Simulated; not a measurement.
# Li4C4N4, PBE: a self-consistent calculation at fixed positions

Program: an electronic-structure code (development build), plane waves with its own PAW datasets. The cell is a slab in vacuum. It was generated, and needn't be a real material.

## Input

Lengths are in Å, energies in eV and positions fractional. Keys for the starting density, mixing and convergence are left out.

```yaml
crystal:
  lattice:
    - [3.82419, 0.0, 0.0]
    - [0.172782, 6.275712, 0.0]
    - [0.0, 0.0, 24.73696969]
  atoms:
    - { symbol: Li, position: [0.245871, 0.441807, 0.45671672] }
    - { symbol: Li, position: [0.769341, 0.508954, 0.54741786] }
    - { symbol: Li, position: [0.750959, 0.967586, 0.36431901] }
    - { symbol: Li, position: [0.23207, 0.990217, 0.63584132] }
    - { symbol: C, position: [0.25854, 0.25097, 0.38905013] }
    - { symbol: C, position: [0.74277, 0.699413, 0.61072847] }
    - { symbol: C, position: [0.75361, 0.742188, 0.43216629] }
    - { symbol: C, position: [0.254592, 0.202439, 0.56736545] }
    - { symbol: "N", position: [0.261493, 0.12689, 0.35480286] }
    - { symbol: "N", position: [0.769782, 0.810534, 0.64519714] }
    - { symbol: "N", position: [0.760595, 0.618874, 0.46836633] }
    - { symbol: "N", position: [0.261581, 0.326165, 0.53378495] }
kpoints:
  mp_grid: { grid: [5, 3, 1], shift: [0.5, 0.5, 0.0] }
magnetization:
  spin_polarized: false
scf:
  occupations: { method: fermi_dirac }
hamiltonian:
  pseudopotentials: { kind: paw }
  xc: pbe
basis:
  ecutwfc: 420
efield:
  axis: 3
  dipole_correction: true
```

## Result

- Free energy: -3360.4394 eV per cell, -280.0366 eV per atom (its zero depends on the PAW datasets)
- Energy extrapolated to zero smearing: -3360.4394 eV per cell
- Valence electrons: 48
- k-points at the start of the run: 8
- Spin: not polarised

Electrons near each atom are the smooth valence density's integral over a sphere (radii in Å: Li 1.40, C 1.06, N 1.02). The spheres may overlap, only waves up to 11 Å⁻¹ are summed, and the values aren't ionic charges.

| Atom | Electrons |
|---|---|
| Li 1 | 3.04 |
| Li 2 | 3.07 |
| Li 3 | 2.69 |
| Li 4 | 2.65 |
| C 5 | 4.60 |
| C 6 | 4.80 |
| C 7 | 4.44 |
| C 8 | 4.63 |
| N 9 | 5.37 |
| N 10 | 5.47 |
| N 11 | 5.32 |
| N 12 | 5.43 |

Long-wave Fourier components of the smooth valence density, as the integral over the cell of the density times exp(-iG·r), in electrons:

| h k l | d, Å | Re | Im |
|---|---|---|---|
| 0 0 1 | 24.737 | -38.8 | 0.12 |
| 0 0 2 | 12.368 | 17.1 | -0.23 |
| 0 0 3 | 8.246 | 3.40 | 0.29 |
| 0 1 0 | 6.276 | -0.83 | -0.08 |
| 0 0 4 | 6.184 | -12.0 | -0.31 |
| 0 1 1 | 6.083 | -2.40 | -0.66 |
| 0 1 -1 | 6.083 | 10.1 | 1.86 |
| 0 1 2 | 5.596 | -4.10 | -0.40 |
| 0 1 -2 | 5.596 | -16.5 | -3.04 |
| 0 1 3 | 4.994 | 15.8 | 2.47 |
| 0 1 -3 | 4.994 | 13.3 | 2.38 |
| 0 0 5 | 4.947 | 7.84 | 0.26 |
| 0 1 4 | 4.405 | -23.8 | -3.97 |
| 0 1 -4 | 4.405 | -1.24 | -0.13 |

This state isn't known to be the ground state.
